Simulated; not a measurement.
# Zr2Se2Ge2, PBE: a self-consistent calculation at fixed positions

Program: an electronic-structure code (development build), plane waves with its own PAW datasets. The cell is strained, with displaced atoms. It was generated, and needn't be a real material.

## Input

Lengths are in Å, energies in eV and positions fractional. Keys for the starting density, mixing and convergence are left out.

```yaml
crystal:
  lattice:
    - [3.694068, 0.056733, 0.082769]
    - [0.056733, 3.718596, -0.030272]
    - [0.184722, -0.06756, 7.991843]
  atoms:
    - { symbol: Zr, position: [0.997988, 0.454108, 0.270682] }
    - { symbol: Zr, position: [0.567224, 0.992434, 0.751474] }
    - { symbol: Se, position: [0.979276, 0.491078, 0.607106] }
    - { symbol: Se, position: [0.500489, 0.039301, 0.381359] }
    - { symbol: Ge, position: [0.968148, 0.992293, 0.9977] }
    - { symbol: Ge, position: [0.455433, 0.538812, 0.011534] }
kpoints:
  mp_grid: { grid: [5, 5, 3], shift: [0.0, 0.5, 0.0] }
magnetization:
  spin_polarized: false
scf:
  occupations: { method: fermi_dirac }
  lower_state_search: "off"
hamiltonian:
  pseudopotentials: { kind: paw }
  xc: pbe
basis:
  ecutwfc: 420
```

## Result

- Free energy: -27900.4932 eV per cell, -4650.0822 eV per atom (its zero depends on the PAW datasets)
- Energy extrapolated to zero smearing: -27900.4823 eV per cell
- Valence electrons: 84
- k-points at the start of the run: 38
- Spin: not polarised

Electrons near each atom are the smooth valence density's integral over a sphere (radii in Å: Zr 1.40, Se 1.40, Ge 1.40). The spheres may overlap, only waves up to 11 Å⁻¹ are summed, and the values aren't ionic charges.

| Atom | Electrons |
|---|---|
| Zr 1 | 10.23 |
| Zr 2 | 10.15 |
| Se 3 | 15.26 |
| Se 4 | 15.27 |
| Ge 5 | 13.35 |
| Ge 6 | 13.31 |

Long-wave Fourier components of the smooth valence density, as its integral over the cell times exp(-iG·r), in electrons:

| h k l | d, Å | Re | Im |
|---|---|---|---|
| 0 0 1 | 7.985 | 2.21 | -1.49 |
| 0 0 2 | 3.992 | 10.7 | 1.14 |
| 0 1 0 | 3.717 | 0.24 | -2.33 |
| 1 0 0 | 3.690 | 0.75 | 3.91 |
| 1 0 1 | 3.410 | -5.10 | 1.21 |
| 0 1 -1 | 3.393 | 5.67 | 6.86 |
| 0 1 1 | 3.347 | -1.58 | 4.76 |
| 1 0 -1 | 3.292 | 2.63 | -5.34 |
| 1 0 2 | 2.774 | 2.17 | -20.2 |
| 0 1 -2 | 2.745 | -4.14 | -16.8 |
| 0 1 2 | 2.697 | 1.13 | 23.6 |
| 0 0 3 | 2.662 | 29.9 | -0.71 |
| 1 1 0 | 2.660 | -11.4 | 3.54 |
| 1 0 -2 | 2.650 | 0.64 | 14.4 |

This state isn't known to be the ground state.
